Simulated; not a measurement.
# Nb2La3N6, PBE: a self-consistent calculation at fixed positions

Program: an electronic-structure code (development build), plane waves with its own PAW datasets. The cell is strained, with displaced atoms. It was generated, and needn't be a real material.

## Input

Lengths are in Å, energies in eV and positions fractional. Keys for the starting density, mixing and convergence are left out.

```yaml
crystal:
  lattice:
    - [-0.024392, 4.147963, 0.019716]
    - [4.09754, -0.024392, 0.044692]
    - [1.925915, 2.012967, -10.423424]
  atoms:
    - { symbol: Nb, position: [0.371328, 0.415466, 0.224644] }
    - { symbol: Nb, position: [0.64948, 0.541982, 0.80432] }
    - { symbol: La, position: [0.965826, 0.99272, 0.001221] }
    - { symbol: La, position: [0.794246, 0.769972, 0.374146] }
    - { symbol: La, position: [0.171421, 0.188444, 0.64351] }
    - { symbol: "N", position: [0.267395, 0.291761, 0.40747] }
    - { symbol: "N", position: [0.711909, 0.740986, 0.599528] }
    - { symbol: "N", position: [0.869199, 0.368587, 0.168235] }
    - { symbol: "N", position: [0.437671, 0.923448, 0.179193] }
    - { symbol: "N", position: [0.068666, 0.605586, 0.831744] }
    - { symbol: "N", position: [0.555949, 0.097421, 0.808105] }
kpoints:
  mp_grid: { grid: [5, 5, 2], shift: [0.5, 0.0, 0.0] }
magnetization:
  spin_polarized: false
scf:
  occupations: { method: cold, width: 0.0478 }
  lower_state_search: "off"
hamiltonian:
  pseudopotentials: { kind: paw }
  xc: pbe
basis:
  ecutwfc: 420
```

## Result

- Free energy: -30170.8030 eV per cell, -2742.8003 eV per atom (its zero depends on the PAW datasets)
- Energy extrapolated to zero smearing: -30170.8028 eV per cell
- Valence electrons: 89
- k-points at the start of the run: 26
- Spin: not polarised

Electrons near each atom are the smooth valence density's integral over a sphere (radii in Å: Nb 1.40, La 1.40, N 1.02). The spheres may overlap, only waves up to 11 Å⁻¹ are summed, and the values aren't ionic charges.

| Atom | Electrons |
|---|---|
| Nb 1 | 11.84 |
| Nb 2 | 12.17 |
| La 3 | 8.20 |
| La 4 | 8.24 |
| La 5 | 8.21 |
| N 6 | 4.86 |
| N 7 | 4.71 |
| N 8 | 4.80 |
| N 9 | 4.84 |
| N 10 | 4.98 |
| N 11 | 4.98 |

Long-wave Fourier components of the smooth valence density, as its integral over the cell times exp(-iG·r), in electrons:

| h k l | d, Å | Re | Im |
|---|---|---|---|
| 0 0 1 | 10.453 | 3.40 | 0.45 |
| 0 0 2 | 5.227 | -19.4 | 2.61 |
| 1 0 0 | 4.076 | -3.30 | 3.70 |
| 1 0 1 | 4.061 | -6.21 | 4.95 |
| 0 1 0 | 4.037 | -7.25 | -2.26 |
| 0 1 1 | 4.004 | -2.48 | -0.13 |
| 1 0 -1 | 3.579 | 9.12 | 0.12 |
| 0 1 -1 | 3.565 | 4.35 | -1.10 |
| 1 0 2 | 3.549 | 8.45 | 0.82 |
| 0 1 2 | 3.499 | 8.26 | -1.67 |
| 0 0 3 | 3.485 | -10.1 | 0.41 |
| 1 0 -2 | 2.959 | 16.1 | 1.47 |
| 0 1 -2 | 2.958 | 16.8 | 8.05 |
| 1 -1 0 | 2.932 | 16.3 | -2.11 |

This state isn't known to be the ground state.
